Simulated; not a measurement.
# Mg4Sn4Sr4, PBE: a self-consistent calculation at fixed positions

Program: an electronic-structure code (development build), plane waves with its own PAW datasets. The cell is strained, with displaced atoms. It was generated, and needn't be a real material.

## Input

Lengths are in Å, energies in eV and positions fractional. Keys for the starting density, mixing and convergence are left out.

```yaml
crystal:
  lattice:
    - [8.271516, 0.045484, -0.146801]
    - [0.027357, 4.942695, 0.007943]
    - [-0.15703, 0.014126, 8.806325]
  atoms:
    - { symbol: Mg, position: [0.643864, 0.191889, 0.017081] }
    - { symbol: Mg, position: [0.862748, 0.768878, 0.542677] }
    - { symbol: Mg, position: [0.158861, 0.281569, 0.410579] }
    - { symbol: Mg, position: [0.34552, 0.668205, 0.974489] }
    - { symbol: Sn, position: [0.268125, 0.27338, 0.093727] }
    - { symbol: Sn, position: [0.213043, 0.657911, 0.642115] }
    - { symbol: Sn, position: [0.821438, 0.293388, 0.399893] }
    - { symbol: Sn, position: [0.707305, 0.788798, 0.888487] }
    - { symbol: Sr, position: [0.510109, 0.252153, 0.693123] }
    - { symbol: Sr, position: [0.964851, 0.727868, 0.184202] }
    - { symbol: Sr, position: [0.985143, 0.24242, 0.849791] }
    - { symbol: Sr, position: [0.4772, 0.678417, 0.337598] }
kpoints:
  mp_grid: { grid: [2, 4, 2], shift: [0.0, 0.5, 0.5] }
magnetization:
  spin_polarized: false
scf:
  occupations: { method: fermi_dirac }
  lower_state_search: "off"
hamiltonian:
  pseudopotentials: { kind: paw }
  xc: pbe
basis:
  ecutwfc: 420
```

## Result

- Free energy: -45971.8224 eV per cell, -3830.9852 eV per atom (its zero depends on the PAW datasets)
- Energy extrapolated to zero smearing: -45971.7880 eV per cell
- Valence electrons: 136
- k-points at the start of the run: 8
- Spin: not polarised

Electrons near each atom are the smooth valence density's integral over a sphere (radii in Å: Mg 1.40, Sn 1.40, Sr 1.40). The spheres may overlap, only waves up to 11 Å⁻¹ are summed, and the values aren't ionic charges.

| Atom | Electrons |
|---|---|
| Mg 1 | 9.08 |
| Mg 2 | 8.92 |
| Mg 3 | 8.93 |
| Mg 4 | 9.10 |
| Sn 5 | 12.46 |
| Sn 6 | 12.31 |
| Sn 7 | 12.38 |
| Sn 8 | 12.46 |
| Sr 9 | 8.06 |
| Sr 10 | 8.07 |
| Sr 11 | 8.06 |
| Sr 12 | 8.01 |

Long-wave Fourier components of the smooth valence density, as the integral over the cell of the density times exp(-iG·r), in electrons:

| h k l | d, Å | Re | Im |
|---|---|---|---|
| 0 0 1 | 8.802 | 4.71 | 1.47 |
| 1 0 0 | 8.267 | 3.67 | -0.44 |
| 1 0 -1 | 6.136 | -12.4 | 3.50 |
| 1 0 1 | 5.922 | -18.1 | -6.29 |
| 0 1 0 | 4.942 | -13.8 | -2.88 |
| 0 0 2 | 4.401 | 18.8 | 7.37 |
| 0 1 1 | 4.316 | -4.33 | 1.51 |
| 0 1 -1 | 4.303 | 18.9 | -5.05 |
| 1 1 0 | 4.263 | -3.66 | 13.2 |
| 1 -1 0 | 4.221 | 2.52 | 16.6 |
| 2 0 0 | 4.134 | -20.1 | 5.67 |
| 1 0 -2 | 3.943 | 21.9 | 2.62 |
| 1 1 -1 | 3.860 | 4.81 | 1.65 |
| 1 -1 -1 | 3.838 | 7.69 | 9.86 |

This state isn't known to be the ground state.
